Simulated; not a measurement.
# GdGa2, PBE: a self-consistent calculation at fixed positions

Program: an electronic-structure code (development build), plane waves with its own PAW datasets. The cell is strained, with displaced atoms. It was generated, and needn't be a real material.

## Input

Lengths are in Å, energies in eV and positions fractional. Keys for the starting density, mixing and convergence are left out.

```yaml
crystal:
  lattice:
    - [4.17633, -0.029237, -0.02088]
    - [-2.113485, 3.652008, -0.014281]
    - [-0.020455, -0.027963, 4.069871]
  atoms:
    - { symbol: Gd, position: [0.994892, 0.016706, 0.008028] }
    - { symbol: Ga, position: [0.347051, 0.671549, 0.504996] }
    - { symbol: Ga, position: [0.656753, 0.315044, 0.50898] }
kpoints:
  mp_grid: { grid: [5, 5, 5], shift: [0.0, 0.0, 0.0] }
magnetization:
  spin_polarized: false
scf:
  occupations: { method: fermi_dirac }
  lower_state_search: "off"
hamiltonian:
  pseudopotentials: { kind: paw }
  xc: pbe
basis:
  ecutwfc: 420
```

## Result

- Free energy: -16892.9441 eV per cell, -5630.9814 eV per atom (its zero depends on the PAW datasets)
- Energy extrapolated to zero smearing: -16892.5110 eV per cell
- Valence electrons: 44
- k-points at the start of the run: 63
- Spin: not polarised

Electrons near each atom are the smooth valence density's integral over a sphere (radii in Å: Gd 1.40, Ga 1.40). The spheres may overlap, only waves up to 11 Å⁻¹ are summed, and the values aren't ionic charges.

| Atom | Electrons |
|---|---|
| Gd 1 | 15.92 |
| Ga 2 | 12.34 |
| Ga 3 | 12.34 |

Long-wave Fourier components of the smooth valence density, as its integral over the cell times exp(-iG·r), in electrons:

| h k l | d, Å | Re | Im |
|---|---|---|---|
| 0 0 1 | 4.069 | -7.91 | 0.26 |
| 1 -1 0 | 3.644 | 2.02 | 2.22 |
| 0 1 0 | 3.637 | 3.33 | -1.65 |
| 1 0 0 | 3.600 | 0.79 | 0.53 |
| 0 1 -1 | 2.731 | 16.9 | 0.11 |
| 1 0 -1 | 2.717 | 19.4 | 1.10 |
| 1 -1 -1 | 2.717 | 17.8 | 1.69 |
| 1 -1 1 | 2.712 | 18.2 | -0.04 |
| 0 1 1 | 2.693 | 17.0 | -1.48 |
| 1 0 1 | 2.676 | 18.8 | -0.70 |
| 1 -2 0 | 2.110 | 21.2 | 0.35 |
| 2 -1 0 | 2.088 | 21.1 | 0.26 |
| 1 1 0 | 2.084 | 21.1 | -0.09 |
| 0 0 2 | 2.035 | 20.7 | -1.91 |

This state isn't known to be the ground state.
